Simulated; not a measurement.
# ErRh3Si2, PBE with spin-orbit coupling: a self-consistent calculation at fixed positions

Program: an electronic-structure code (development build), plane waves with its own PAW datasets. The cell is a known structure type with other elements put in, at an estimated volume. It was generated, and needn't be a real material.

## Input

Lengths are in Å, energies in eV and positions fractional. Keys for the starting density, mixing and convergence are left out.

```yaml
crystal:
  lattice:
    - [2.878591, 4.969573, 0.0]
    - [2.878591, -4.969573, 0.0]
    - [0.02033, 0.0, -3.327669]
  atoms:
    - { symbol: Er, position: [0.0, 0.0, 0.0], spin: 3, spin_axis: [-0.91453, -0.40407, 0.01928] }
    - { symbol: Rh, position: [0.5, 0.5, 0.5], spin: 1, spin_axis: [-0.91453, -0.40407, 0.01928] }
    - { symbol: Rh, position: [0.5, 0.0, 0.5], spin: 1, spin_axis: [-0.91453, -0.40407, 0.01928] }
    - { symbol: Rh, position: [0.0, 0.5, 0.5], spin: 1, spin_axis: [-0.91453, -0.40407, 0.01928] }
    - { symbol: Si, position: [0.336, 0.664, 0.0] }
    - { symbol: Si, position: [0.664, 0.336, 0.0] }
kpoints:
  mp_grid: { grid: [4, 4, 5], shift: [0.5, 0.5, 0.5] }
magnetization:
  noncollinear: true
  spin_orbit: true
scf:
  occupations: { method: cold, width: 0.1584 }
hamiltonian:
  pseudopotentials: { kind: paw_fr }
  xc: pbe
basis:
  ecutwfc: 420
```

## Result

- Free energy: -32592.4181 eV per cell, -5432.0697 eV per atom (its zero depends on the PAW datasets)
- Energy extrapolated to zero smearing: -32592.4037 eV per cell
- Valence electrons: 81
- k-points at the start of the run: 40
- Spin: spinor wavefunctions
- Total spin moment of the cell: about (-2.2, -0.3, 0.0) μB

Electrons near each atom are the smooth valence density's integral over a sphere (radii in Å: Er 1.40, Rh 1.40, Si 1.40). The spheres may overlap, only waves up to 11 Å⁻¹ are summed, and the values aren't ionic charges. The spin moments are the program's own, under a smooth weight round each atom that overlaps its neighbours', so an atom can show some of a neighbour's spin and they needn't add up to the total.

| Atom | Electrons | Spin moment (x, y, z), μB |
|---|---|---|
| Er 1 | 19.83 | -2.11, -0.25, 0.01 |
| Rh 2 | 16.69 | -0.01, 0.00, 0.00 |
| Rh 3 | 16.63 | 0.00, 0.00, 0.00 |
| Rh 4 | 16.63 | 0.00, 0.00, 0.00 |
| Si 5 | 4.21 | 0.00, 0.00, 0.00 |
| Si 6 | 4.21 | 0.00, 0.00, 0.00 |

Long-wave Fourier components of the smooth valence density, as the integral over the cell of the density times exp(-iG·r), in electrons:

| h k l | d, Å | Re | Im |
|---|---|---|---|
| 0 1 0 | 4.982 | 1.52 | 0.00 |
| 1 0 0 | 4.982 | 1.52 | 0.00 |
| 1 -1 0 | 4.970 | 1.73 | 0.00 |
| 0 0 1 | 3.328 | -16.6 | 0.00 |
| 1 1 0 | 2.878 | 5.48 | 0.00 |
| 2 -1 0 | 2.872 | 5.44 | 0.00 |
| 1 -2 0 | 2.872 | 5.44 | 0.00 |
| 0 1 1 | 2.774 | 22.8 | 0.00 |
| 1 0 1 | 2.774 | 22.8 | 0.00 |
| 1 -1 1 | 2.765 | 22.8 | 0.00 |
| 1 -1 -1 | 2.765 | 22.8 | 0.00 |
| 0 1 -1 | 2.760 | 22.7 | 0.00 |
| 1 0 -1 | 2.760 | 22.7 | 0.00 |
| 0 2 0 | 2.491 | 38.9 | 0.00 |

This state isn't known to be the ground state. An open f shell has many self-consistent states, and a run often ends in a higher one.
